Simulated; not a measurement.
# SbRh, r2SCAN: a self-consistent calculation at fixed positions

Program: an electronic-structure code (development build), plane waves with its own PAW datasets. The cell is a known structure type with other elements put in, at an estimated volume. It was generated, and needn't be a real material.

## Input

Lengths are in Å, energies in eV and positions fractional. Keys for the starting density, mixing and convergence are left out.

```yaml
crystal:
  lattice:
    - [3.296011, 0.0, 0.0]
    - [0.0, 3.296011, 0.0]
    - [0.0, 0.0, 3.296011]
  atoms:
    - { symbol: Sb, position: [0.0, 0.0, 0.0] }
    - { symbol: Rh, position: [0.5, 0.5, 0.5] }
kpoints:
  mp_grid: { grid: [6, 6, 6], shift: [0.0, 0.0, 0.0] }
magnetization:
  spin_polarized: false
scf:
  occupations: { method: fermi_dirac }
  lower_state_search: "off"
hamiltonian:
  pseudopotentials: { kind: paw }
  xc: r2scan
basis:
  ecutwfc: 500
```

## Result

- Free energy: -12914.5696 eV per cell, -6457.2848 eV per atom (its zero depends on the PAW datasets)
- Energy extrapolated to zero smearing: -12914.5386 eV per cell
- Valence electrons: 32
- k-points at the start of the run: 20
- Spin: not polarised

Electrons near each atom are the smooth valence density's integral over a sphere (radii in Å: Sb 1.40, Rh 1.40). The spheres may overlap, only waves up to 11 Å⁻¹ are summed, and the values aren't ionic charges.

| Atom | Electrons |
|---|---|
| Sb 1 | 13.16 |
| Rh 2 | 16.27 |

Long-wave Fourier components of the smooth valence density, as its integral over the cell times exp(-iG·r), in electrons:

| h k l | d, Å | Re | Im |
|---|---|---|---|
| 0 0 1 | 3.296 | -2.07 | 0.00 |
| 0 1 0 | 3.296 | -2.07 | 0.00 |
| 1 0 0 | 3.296 | -2.07 | 0.00 |
| 0 1 1 | 2.331 | 15.2 | 0.00 |
| 0 1 -1 | 2.331 | 15.2 | 0.00 |
| 1 0 1 | 2.331 | 15.2 | 0.00 |
| 1 0 -1 | 2.331 | 15.2 | 0.00 |
| 1 1 0 | 2.331 | 15.2 | 0.00 |
| 1 -1 0 | 2.331 | 15.2 | 0.00 |
| 1 1 1 | 1.903 | -0.64 | 0.00 |
| 1 1 -1 | 1.903 | -0.64 | 0.00 |
| 1 -1 1 | 1.903 | -0.64 | 0.00 |
| 1 -1 -1 | 1.903 | -0.64 | 0.00 |
| 0 0 2 | 1.648 | 9.25 | 0.00 |

This state isn't known to be the ground state.
